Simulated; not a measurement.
# NC3OH7, a composed functional: a self-consistent calculation at fixed positions

Program: an electronic-structure code (development build), plane waves with its own PAW datasets. The system is an isolated atom, molecule or cluster in a periodic box.

## Input

Lengths are in Å, energies in eV and positions fractional. Keys for the starting density, mixing and convergence are left out.

```yaml
crystal:
  lattice:
    - [12.306891, 0.0, 0.0]
    - [0.0, 11.009895, 0.0]
    - [0.0, 0.0, 11.046928]
  atoms:
    - { symbol: "N", position: [0.408564947, 0.41479327, 0.447897173] }
    - { symbol: C, position: [0.507608193, 0.452218201, 0.51166334] }
    - { symbol: C, position: [0.494503863, 0.580683066, 0.558903506] }
    - { symbol: O, position: [0.324153035, 0.402789461, 0.502552484] }
    - { symbol: C, position: [0.603547764, 0.448598306, 0.425225146] }
    - { symbol: H, position: [0.520183513, 0.398166965, 0.586860627] }
    - { symbol: H, position: [0.453390804, 0.637660832, 0.487803044] }
    - { symbol: H, position: [0.445716163, 0.581623305, 0.638875528] }
    - { symbol: H, position: [0.572089106, 0.62085405, 0.576763697] }
    - { symbol: H, position: [0.595421161, 0.515906555, 0.361124472] }
    - { symbol: H, position: [0.675846965, 0.452111707, 0.474393007] }
    - { symbol: H, position: [0.604881455, 0.362339168, 0.377875698] }
kpoints:
  mp_grid: { grid: [1, 1, 1], shift: [0, 0, 0] }
magnetization:
  spin_polarized: false
scf:
  occupations: { method: gaussian, width: 0.031 }
hamiltonian:
  pseudopotentials: { kind: paw }
  xc:
    exchange: pbe
    correlation: pbe
    exx: { coeff: 0.295, omega: 0.209 }
basis:
  ecutwfc: 420
```

## Result

- Free energy: -1813.3745 eV per cell, -151.1145 eV per atom (its zero depends on the PAW datasets)
- Valence electrons: 30
- k-points at the start of the run: 1
- Spin: not polarised

Electrons near each atom are the smooth valence density's integral over a sphere (radii in Å: N 1.02, C 1.06, O 0.95, H 0.66). The spheres may overlap, only waves up to 11 Å⁻¹ are summed, and the values aren't ionic charges.

| Atom | Electrons |
|---|---|
| N 1 | 5.65 |
| C 2 | 4.87 |
| C 3 | 4.67 |
| O 4 | 5.96 |
| C 5 | 4.79 |
| H 6 | 0.96 |
| H 7 | 0.84 |
| H 8 | 0.91 |
| H 9 | 0.90 |
| H 10 | 0.96 |
| H 11 | 0.94 |
| H 12 | 0.89 |

Long-wave Fourier components of the smooth valence density, as its integral over the cell times exp(-iG·r), in electrons:

| h k l | d, Å | Re | Im |
|---|---|---|---|
| 1 0 0 | 12.307 | -23.2 | -3.72 |
| 0 0 1 | 11.047 | -26.8 | -1.56 |
| 0 1 0 | 11.010 | -25.1 | -6.03 |
| 1 0 1 | 8.221 | 21.7 | 4.71 |
| 1 0 -1 | 8.221 | 19.3 | 3.30 |
| 1 1 0 | 8.206 | 16.7 | 5.87 |
| 1 -1 0 | 8.206 | 22.2 | -0.54 |
| 0 1 1 | 7.798 | 19.7 | 7.10 |
| 0 1 -1 | 7.798 | 25.0 | 4.22 |
| 1 1 1 | 6.587 | -13.3 | -6.82 |
| 1 1 -1 | 6.587 | -15.5 | -5.04 |
| 1 -1 1 | 6.587 | -23.3 | -0.44 |
| 1 -1 -1 | 6.587 | -16.7 | 0.57 |
| 2 0 0 | 6.153 | 9.19 | 2.79 |

This state isn't known to be the ground state.
